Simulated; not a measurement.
# Ti6Cd2N4, a composed functional: a self-consistent calculation at fixed positions

Program: an electronic-structure code (development build), plane waves with its own PAW datasets. The cell is a stack of two films. It was generated, and needn't be a real material.

## Input

Lengths are in Å, energies in eV and positions fractional. Keys for the starting density, mixing and convergence are left out.

```yaml
crystal:
  lattice:
    - [2.910664, 0.001392, -0.003643]
    - [-0.001392, -2.897896, 0.003683]
    - [-0.021912, -0.022154, 17.475954]
  atoms:
    - { symbol: Ti, position: [0.105421, 0.349309, 0.407356] }
    - { symbol: Ti, position: [0.554338, 0.781726, 0.307562] }
    - { symbol: Cd, position: [0.066763, 0.329589, 0.18759] }
    - { symbol: Cd, position: [0.67256, 0.789147, 0.071063] }
    - { symbol: Ti, position: [0.378639, 0.541699, 0.543548] }
    - { symbol: Ti, position: [0.880783, 0.00202, 0.680085] }
    - { symbol: Ti, position: [0.346121, 0.518393, 0.797255] }
    - { symbol: Ti, position: [0.874603, 0.980152, 0.932123] }
    - { symbol: "N", position: [0.859421, 0.93623, 0.548459] }
    - { symbol: "N", position: [0.348808, 0.537721, 0.675516] }
    - { symbol: "N", position: [0.895396, 0.027182, 0.809543] }
    - { symbol: "N", position: [0.452389, 0.46732, 0.939575] }
kpoints:
  mp_grid: { grid: [6, 6, 1], shift: [0.5, 0.5, 0.0] }
magnetization:
  spin_polarized: false
scf:
  occupations: { method: fermi_dirac }
hamiltonian:
  pseudopotentials: { kind: paw }
  xc: { exchange: rpw86, correlation: lda }
basis:
  ecutwfc: 420
```

## Result

- Free energy: -33561.7660 eV per cell, -2796.8138 eV per atom (its zero depends on the PAW datasets)
- Energy extrapolated to zero smearing: -33561.6172 eV per cell
- Valence electrons: 132
- k-points at the start of the run: 18
- Spin: not polarised

Electrons near each atom are the smooth valence density's integral over a sphere (radii in Å: Ti 1.40, Cd 1.40, N 1.02). The spheres may overlap, only waves up to 11 Å⁻¹ are summed, and the values aren't ionic charges.

| Atom | Electrons |
|---|---|
| Ti 1 | 11.15 |
| Ti 2 | 11.13 |
| Cd 3 | 19.08 |
| Cd 4 | 19.04 |
| Ti 5 | 11.93 |
| Ti 6 | 11.76 |
| Ti 7 | 11.78 |
| Ti 8 | 11.83 |
| N 9 | 5.15 |
| N 10 | 5.17 |
| N 11 | 5.16 |
| N 12 | 5.10 |

Long-wave Fourier components of the smooth valence density, as its integral over the cell times exp(-iG·r), in electrons:

| h k l | d, Å | Re | Im |
|---|---|---|---|
| 0 0 1 | 17.476 | 8.56 | -1.94 |
| 0 0 2 | 8.738 | -3.96 | -10.2 |
| 0 0 3 | 5.825 | -3.90 | -2.53 |
| 0 0 4 | 4.369 | -3.28 | -0.59 |
| 0 0 5 | 3.495 | -0.37 | 8.72 |
| 0 0 6 | 2.913 | -1.59 | -10.8 |
| 1 0 0 | 2.911 | 5.42 | 4.30 |
| 0 1 0 | 2.898 | -5.86 | 6.81 |
| 1 0 -1 | 2.872 | -0.70 | 18.9 |
| 1 0 1 | 2.870 | 0.21 | 11.8 |
| 0 1 1 | 2.860 | 4.34 | 12.1 |
| 0 1 -1 | 2.858 | 11.8 | 0.12 |
| 1 0 -2 | 2.764 | -14.1 | 12.5 |
| 1 0 2 | 2.759 | -0.73 | 6.89 |

This state isn't known to be the ground state.
